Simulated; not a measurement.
# Eu2In4P4Co2VGa, r2SCAN: a self-consistent calculation at fixed positions

Program: an electronic-structure code (development build), plane waves with its own PAW datasets. The cell is a stack of two films. It was generated, and needn't be a real material.

## Input

Lengths are in Å, energies in eV and positions fractional. Keys for the starting density, mixing and convergence are left out.

```yaml
crystal:
  lattice:
    - [4.110804, -0.001301, -0.001866]
    - [-1.028211, 3.823167, 0.000324]
    - [-0.0091, -0.000744, 19.981223]
  atoms:
    - { symbol: Eu, position: [0.915561, 0.160905, 0.613624] }
    - { symbol: Eu, position: [0.930294, 0.159092, 0.205558] }
    - { symbol: In, position: [0.590783, 0.502104, 0.753539] }
    - { symbol: In, position: [0.253911, 0.818945, 0.343292] }
    - { symbol: In, position: [0.595868, 0.48734, 0.064785] }
    - { symbol: In, position: [0.254995, 0.826912, 0.473344] }
    - { symbol: P, position: [0.258798, 0.825585, 0.702479] }
    - { symbol: P, position: [0.599589, 0.490923, 0.290838] }
    - { symbol: P, position: [0.25519, 0.840444, 0.115712] }
    - { symbol: P, position: [0.571103, 0.486256, 0.52701] }
    - { symbol: Co, position: [0.255238, 0.483755, 0.869873] }
    - { symbol: Co, position: [0.761524, 0.999445, 0.868476] }
    - { symbol: V, position: [0.761969, 0.494381, 0.945233] }
    - { symbol: Ga, position: [0.274429, 0.002322, 0.94847] }
kpoints:
  mp_grid: { grid: [5, 5, 1], shift: [0.0, 0.5, 0.0] }
magnetization:
  spin_polarized: false
scf:
  occupations: { method: fermi_dirac }
  lower_state_search: standard
hamiltonian:
  pseudopotentials: { kind: paw }
  xc: r2scan
basis:
  ecutwfc: 500
```

## Result

- Free energy: -60001.0239 eV per cell, -4285.7874 eV per atom (its zero depends on the PAW datasets)
- Energy extrapolated to zero smearing: -60000.7516 eV per cell
- Valence electrons: 166
- k-points at the start of the run: 13
- Spin: not polarised

Electrons near each atom are the smooth valence density's integral over a sphere (radii in Å: Eu 1.40, In 1.40, P 1.39, Co 1.39, V 1.40, Ga 1.40). The spheres may overlap, only waves up to 11 Å⁻¹ are summed, and the values aren't ionic charges.

| Atom | Electrons |
|---|---|
| Eu 1 | 14.72 |
| Eu 2 | 14.73 |
| In 3 | 11.53 |
| In 4 | 11.56 |
| In 5 | 11.63 |
| In 6 | 11.58 |
| P 7 | 4.58 |
| P 8 | 4.57 |
| P 9 | 4.55 |
| P 10 | 4.59 |
| Co 11 | 16.66 |
| Co 12 | 16.60 |
| V 13 | 12.33 |
| Ga 14 | 12.28 |

Long-wave Fourier components of the smooth valence density, as its integral over the cell times exp(-iG·r), in electrons:

| h k l | d, Å | Re | Im |
|---|---|---|---|
| 0 0 1 | 19.981 | 27.7 | 20.5 |
| 0 0 2 | 9.991 | 5.97 | 24.7 |
| 0 0 3 | 6.660 | -10.6 | 31.3 |
| 0 0 4 | 4.995 | -18.7 | 10.2 |
| 0 0 5 | 3.996 | -16.9 | -4.27 |
| 1 0 0 | 3.969 | -0.63 | -0.56 |
| 1 0 -1 | 3.894 | 0.23 | 18.5 |
| 1 0 1 | 3.893 | -17.7 | 6.16 |
| 0 1 0 | 3.823 | 0.15 | -1.36 |
| 0 1 -1 | 3.755 | -17.9 | 0.28 |
| 0 1 1 | 3.755 | -7.72 | -17.1 |
| 1 0 -2 | 3.690 | -24.2 | 1.73 |
| 1 0 2 | 3.688 | 12.1 | -19.0 |
| 0 1 -2 | 3.571 | 19.7 | 8.84 |

This state isn't known to be the ground state.
